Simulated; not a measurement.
# LaO3Mn, PBE +U: a self-consistent calculation at fixed positions

Program: an electronic-structure code (development build), plane waves with its own PAW datasets. The cell is a slab in vacuum. It was generated, and needn't be a real material.

## Input

Lengths are in Å, energies in eV and positions fractional. Keys for the starting density, mixing and convergence are left out.

```yaml
crystal:
  lattice:
    - [3.840004, 0.0, 0.0]
    - [0.124648, -3.749365, 0.0]
    - [0.0, 0.0, 14.351655]
  atoms:
    - { symbol: La, position: [0.000618, 0.987104, 0.066704] }
    - { symbol: O, position: [0.064721, 0.46342, 0.190457] }
    - { symbol: O, position: [0.471813, 0.430881, 0.063268] }
    - { symbol: O, position: [0.526668, 0.979353, 0.202624] }
    - { symbol: Mn, position: [0.486076, 0.496023, 0.20156] }
kpoints:
  mp_grid: { grid: [5, 5, 1], shift: [0.0, 0.0, 0.0] }
magnetization:
  spin_polarized: true
scf:
  occupations: { method: cold, width: 0.2672 }
hamiltonian:
  pseudopotentials: { kind: paw }
  xc: pbe
  hubbard:
    projectors: all-electron-ortho-atomic
    sites: [{ species: Mn, l: d, u_eff: 5.32 }]
basis:
  ecutwfc: 420
```

## Result

- Free energy: -11851.1909 eV per cell, -2370.2382 eV per atom (its zero depends on the PAW datasets)
- Energy extrapolated to zero smearing: -11851.1909 eV per cell
- Valence electrons: 44
- k-points at the start of the run: 13
- Spin: collinear
- Total spin moment of the cell: about 4.0 μB

Electrons near each atom are the smooth valence density's integral over a sphere (radii in Å: La 1.40, O 0.95, Mn 1.40). The spheres may overlap, only waves up to 11 Å⁻¹ are summed, and the values aren't ionic charges. The spin moments are the program's own, from other spheres that don't overlap.

| Atom | Electrons | Spin moment, μB |
|---|---|---|
| La 1 | 8.15 | 0.03 |
| O 2 | 5.82 | -0.02 |
| O 3 | 5.64 | 0.02 |
| O 4 | 5.72 | -0.03 |
| Mn 5 | 15.84 | 2.90 |

Eigenvalues of the Hubbard occupation matrices (spin up; spin down):

- Mn 5 3d: 0.49 0.96 0.99 0.99 0.99; 0.07 0.09 0.12 0.14 0.27

Long-wave Fourier components of the smooth valence density, as its integral over the cell times exp(-iG·r), in electrons:

| h k l | d, Å | Re | Im |
|---|---|---|---|
| 0 0 1 | 14.352 | 23.3 | -31.9 |
| 0 0 2 | 7.176 | -10.4 | -25.9 |
| 0 0 3 | 4.784 | -14.9 | 1.60 |
| 1 0 0 | 3.838 | -11.3 | -3.14 |
| 0 1 0 | 3.749 | -10.5 | -2.51 |
| 1 0 1 | 3.708 | -5.31 | 9.24 |
| 1 0 -1 | 3.708 | -0.58 | -12.5 |
| 0 1 1 | 3.628 | -4.54 | 8.10 |
| 0 1 -1 | 3.628 | -1.88 | -11.9 |
| 0 0 4 | 3.588 | 5.51 | 9.80 |
| 1 0 2 | 3.384 | 7.29 | 6.56 |
| 1 0 -2 | 3.384 | 11.4 | -4.76 |
| 0 1 2 | 3.323 | 6.55 | 5.57 |
| 0 1 -2 | 3.323 | 9.94 | -7.00 |

This state isn't known to be the ground state.
